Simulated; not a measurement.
# B3La3Pt6, PBE: a self-consistent calculation at fixed positions

Program: an electronic-structure code (development build), plane waves with its own PAW datasets. The cell is strained, with displaced atoms. It was generated, and needn't be a real material.

## Input

Lengths are in Å, energies in eV and positions fractional. Keys for the starting density, mixing and convergence are left out.

```yaml
crystal:
  lattice:
    - [5.633636, -0.026755, -0.105554]
    - [-2.839988, 4.59621, 0.042429]
    - [-0.150962, -0.01709, 7.562191]
  atoms:
    - { symbol: B, position: [0.509058, 0.024203, 0.498594] }
    - { symbol: B, position: [0.504232, 0.517257, 0.84285] }
    - { symbol: B, position: [0.993388, 0.496141, 0.160986] }
    - { symbol: La, position: [0.514935, 0.010735, 0.981564] }
    - { symbol: La, position: [0.512136, 0.499015, 0.321881] }
    - { symbol: La, position: [0.981962, 0.481476, 0.672199] }
    - { symbol: Pt, position: [0.18045, 0.332672, 0.988488] }
    - { symbol: Pt, position: [0.838091, 0.152418, 0.317848] }
    - { symbol: Pt, position: [0.702848, 0.855876, 0.67487] }
    - { symbol: Pt, position: [0.826188, 0.687832, 0.99761] }
    - { symbol: Pt, position: [0.158328, 0.854495, 0.333385] }
    - { symbol: Pt, position: [0.300348, 0.159037, 0.672868] }
kpoints:
  mp_grid: { grid: [4, 4, 3], shift: [0.0, 0.0, 0.0] }
magnetization:
  spin_polarized: false
scf:
  occupations: { method: fermi_dirac }
  lower_state_search: "off"
hamiltonian:
  pseudopotentials: { kind: paw }
  xc: pbe
basis:
  ecutwfc: 420
```

## Result

- Free energy: -94364.9292 eV per cell, -7863.7441 eV per atom (its zero depends on the PAW datasets)
- Energy extrapolated to zero smearing: -94364.8700 eV per cell
- Valence electrons: 150
- k-points at the start of the run: 26
- Spin: not polarised

Electrons near each atom are the smooth valence density's integral over a sphere (radii in Å: B 1.15, La 1.40, Pt 1.40). The spheres may overlap, only waves up to 11 Å⁻¹ are summed, and the values aren't ionic charges.

| Atom | Electrons |
|---|---|
| B 1 | 3.17 |
| B 2 | 3.89 |
| B 3 | 3.36 |
| La 4 | 8.42 |
| La 5 | 8.38 |
| La 6 | 8.40 |
| Pt 7 | 17.40 |
| Pt 8 | 17.30 |
| Pt 9 | 17.33 |
| Pt 10 | 17.46 |
| Pt 11 | 17.26 |
| Pt 12 | 17.27 |

Long-wave Fourier components of the smooth valence density, as the integral over the cell of the density times exp(-iG·r), in electrons:

| h k l | d, Å | Re | Im |
|---|---|---|---|
| 0 0 1 | 7.558 | 3.71 | 2.27 |
| 1 -1 0 | 4.819 | 15.4 | 0.63 |
| 1 0 0 | 4.776 | 10.3 | 2.29 |
| 0 1 0 | 4.583 | 12.0 | -1.79 |
| 1 -1 -1 | 4.121 | 11.3 | -13.2 |
| 1 0 -1 | 4.104 | 3.75 | 13.6 |
| 1 -1 1 | 4.008 | 7.95 | 18.0 |
| 1 0 1 | 3.975 | 5.71 | -11.9 |
| 0 1 -1 | 3.927 | -19.6 | 0.82 |
| 0 1 1 | 3.910 | -17.9 | 0.74 |
| 0 0 2 | 3.779 | -5.05 | 3.22 |
| 1 -1 -2 | 3.019 | 4.10 | 6.56 |
| 1 0 -2 | 3.016 | -0.57 | -7.64 |
| 1 -1 2 | 2.930 | 5.56 | -9.11 |

This state isn't known to be the ground state.
